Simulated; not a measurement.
# Ge2PrRu2, PBE: a self-consistent calculation at fixed positions

Program: an electronic-structure code (development build), plane waves with its own PAW datasets. The cell is a known structure type with other elements put in, then strained and with its atoms displaced. It was generated, and needn't be a real material.

## Input

Lengths are in Å, energies in eV and positions fractional. Keys for the starting density, mixing and convergence are left out.

```yaml
crystal:
  lattice:
    - [0.003727, 4.264398, 0.010971]
    - [4.249619, 0.003727, 0.016727]
    - [2.107173, 2.121273, -4.960513]
  atoms:
    - { symbol: Ge, position: [0.355845, 0.404848, 0.235957] }
    - { symbol: Ge, position: [0.637095, 0.670927, 0.774376] }
    - { symbol: Pr, position: [0.967265, 0.99866, 0.021264] }
    - { symbol: Ru, position: [0.700248, 0.204707, 0.516492] }
    - { symbol: Ru, position: [0.215835, 0.760086, 0.521308] }
kpoints:
  mp_grid: { grid: [5, 5, 4], shift: [0.0, 0.0, 0.5] }
magnetization:
  spin_polarized: false
scf:
  occupations: { method: fermi_dirac }
  lower_state_search: "off"
hamiltonian:
  pseudopotentials: { kind: paw }
  xc: pbe
basis:
  ecutwfc: 420
```

## Result

- Free energy: -27283.1998 eV per cell, -5456.6400 eV per atom (its zero depends on the PAW datasets)
- Energy extrapolated to zero smearing: -27282.9912 eV per cell
- Valence electrons: 73
- k-points at the start of the run: 50
- Spin: not polarised

Electrons near each atom are the smooth valence density's integral over a sphere (radii in Å: Ge 1.40, Pr 1.40, Ru 1.40). The spheres may overlap, only waves up to 11 Å⁻¹ are summed, and the values aren't ionic charges.

| Atom | Electrons |
|---|---|
| Ge 1 | 13.37 |
| Ge 2 | 13.76 |
| Pr 3 | 10.43 |
| Ru 4 | 15.35 |
| Ru 5 | 15.27 |

Long-wave Fourier components of the smooth valence density, as its integral over the cell times exp(-iG·r), in electrons:

| h k l | d, Å | Re | Im |
|---|---|---|---|
| 0 0 1 | 4.974 | -14.2 | 1.82 |
| 1 0 0 | 3.927 | -7.60 | 0.96 |
| 0 1 0 | 3.919 | -2.63 | 4.01 |
| 1 0 1 | 3.912 | -9.50 | 0.96 |
| 0 1 1 | 3.897 | -14.2 | 3.91 |
| 1 1 1 | 3.013 | 5.43 | -9.00 |
| 1 -1 0 | 3.007 | 5.14 | 3.16 |
| 0 1 -1 | 2.624 | 13.2 | -2.37 |
| 1 0 -1 | 2.624 | 17.0 | 2.36 |
| 1 0 2 | 2.611 | 10.7 | -0.62 |
| 0 1 2 | 2.604 | 15.6 | -4.06 |
| 1 1 0 | 2.587 | 16.7 | 7.46 |
| 1 -1 1 | 2.576 | 23.5 | 1.48 |
| 1 -1 -1 | 2.571 | 21.0 | 6.13 |

This state isn't known to be the ground state.
